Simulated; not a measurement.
# Pd2H2, PBE: a self-consistent calculation at fixed positions

Program: an electronic-structure code (development build), plane waves with its own PAW datasets. The cell is a crystal's, with a point defect. It was generated, and needn't be a real material.

## Input

Lengths are in Å, energies in eV and positions fractional. Keys for the starting density, mixing and convergence are left out.

```yaml
crystal:
  lattice:
    - [-2.007132, -0.079512, 2.078879]
    - [1.910469, 0.030155, 1.982216]
    - [0.109666, 4.18183, -0.049357]
  atoms:
    - { symbol: Pd, position: [0.034171, 0.986088, 0.997356] }
    - { symbol: H, position: [0.47774, 0.44465, 0.536959] }
    - { symbol: Pd, position: [0.00244, 0.023149, 0.486107] }
    - { symbol: H, position: [0.489718, 0.495347, 0.028516] }
kpoints:
  mp_grid: { grid: [6, 6, 4], shift: [0.0, 0.0, 0.0] }
magnetization:
  spin_polarized: false
scf:
  occupations: { method: fermi_dirac }
  lower_state_search: "off"
hamiltonian:
  pseudopotentials: { kind: paw }
  xc: pbe
basis:
  ecutwfc: 420
```

## Result

- Free energy: -13972.5317 eV per cell, -3493.1329 eV per atom (its zero depends on the PAW datasets)
- Energy extrapolated to zero smearing: -13972.5033 eV per cell
- Valence electrons: 38
- k-points at the start of the run: 76
- Spin: not polarised

Electrons near each atom are the smooth valence density's integral over a sphere (radii in Å: Pd 1.40, H 0.66). The spheres may overlap, only waves up to 11 Å⁻¹ are summed, and the values aren't ionic charges.

| Atom | Electrons |
|---|---|
| Pd 1 | 18.32 |
| H 2 | 0.63 |
| Pd 3 | 18.33 |
| H 4 | 0.63 |

Long-wave Fourier components of the smooth valence density, as the integral over the cell of the density times exp(-iG·r), in electrons:

| h k l | d, Å | Re | Im |
|---|---|---|---|
| 0 0 1 | 4.176 | 0.06 | -0.95 |
| 1 0 0 | 2.885 | 21.0 | -2.73 |
| 0 1 0 | 2.751 | 20.3 | -0.86 |
| 1 0 -1 | 2.437 | -0.23 | -1.16 |
| 0 1 1 | 2.321 | -0.03 | 1.63 |
| 1 0 1 | 2.315 | -0.16 | -2.43 |
| 0 1 -1 | 2.274 | 0.15 | 2.86 |
| 0 0 2 | 2.088 | 16.5 | 1.29 |
| 1 1 0 | 2.028 | 15.8 | -1.95 |
| 1 -1 0 | 1.955 | 14.7 | -1.27 |
| 1 1 -1 | 1.841 | 0.21 | 0.54 |
| 1 1 1 | 1.809 | -0.01 | -0.36 |
| 1 -1 -1 | 1.808 | -0.32 | -2.16 |
| 1 0 -2 | 1.737 | 10.8 | -2.84 |

This state isn't known to be the ground state.
